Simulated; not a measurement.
# O4Al2Rb2, HSE06: a self-consistent calculation at fixed positions

Program: an electronic-structure code (development build), plane waves with its own PAW datasets. The cell matches entry 1541490 of the Crystallography Open Database, at 1.009 times its volume per atom.

## Input

Lengths are in Å, energies in eV and positions fractional. Keys for the starting density, mixing and convergence are left out.

```yaml
crystal:
  lattice:
    - [0.0, 3.966416, 3.966416]
    - [3.966416, 0.0, 3.966416]
    - [3.966416, 3.966416, 0.0]
  atoms:
    - { symbol: O, position: [0.125, 0.125, 0.125] }
    - { symbol: O, position: [0.625, 0.125, 0.125] }
    - { symbol: O, position: [0.125, 0.125, 0.625] }
    - { symbol: O, position: [0.125, 0.625, 0.125] }
    - { symbol: Al, position: [0.0, 0.0, 0.0] }
    - { symbol: Al, position: [0.25, 0.25, 0.25] }
    - { symbol: Rb, position: [0.5, 0.5, 0.5] }
    - { symbol: Rb, position: [0.75, 0.75, 0.75] }
kpoints:
  mp_grid: { grid: [2, 2, 2], shift: [0, 0, 0] }
magnetization:
  spin_polarized: false
scf:
  occupations: { method: methfessel_paxton, width: 0.0862 }
hamiltonian:
  pseudopotentials: { kind: paw }
  xc: hse06
basis:
  ecutwfc: 420
```

## Result

The hybrid ran on the mesh above. Its free energy and density were then corrected to a 4×4×4 mesh, by adding the change that a PBE run showed between the two meshes.

- Free energy: -9894.7438 eV per cell, -1236.8430 eV per atom (its zero depends on the PAW datasets)
- Valence electrons: 48
- k-points at the start of the run: 3
- Spin: not polarised

Electrons near each atom are the smooth valence density's integral over a sphere (radii in Å: O 0.95, Al 1.40, Rb 1.40). The spheres may overlap, only waves up to 11 Å⁻¹ are summed, and the values aren't ionic charges.

| Atom | Electrons |
|---|---|
| O 1 | 5.88 |
| O 2 | 5.88 |
| O 3 | 5.88 |
| O 4 | 5.88 |
| Al 5 | 5.05 |
| Al 6 | 5.05 |
| Rb 7 | 7.47 |
| Rb 8 | 7.47 |

Long-wave Fourier components of the smooth valence density, as its integral over the cell times exp(-iG·r), in electrons:

| h k l | d, Å | Re | Im |
|---|---|---|---|
| 0 0 1 | 4.580 | 3.06 | -3.06 |
| 0 1 0 | 4.580 | 3.06 | -3.06 |
| 1 0 0 | 4.580 | 3.06 | -3.06 |
| 1 1 1 | 4.580 | 3.06 | 3.06 |
| 0 1 -1 | 2.805 | 8.15 | 0.00 |
| 1 0 -1 | 2.805 | 8.15 | 0.00 |
| 1 1 2 | 2.805 | 8.15 | 0.00 |
| 1 2 1 | 2.805 | 8.15 | 0.00 |
| 1 -1 0 | 2.805 | 8.15 | 0.00 |
| 2 1 1 | 2.805 | 8.15 | 0.00 |
| 0 1 2 | 2.392 | -8.25 | -8.25 |
| 0 2 1 | 2.392 | -8.25 | -8.25 |
| 1 0 2 | 2.392 | -8.25 | -8.25 |
| 1 1 -1 | 2.392 | -8.25 | 8.25 |

This state isn't known to be the ground state.
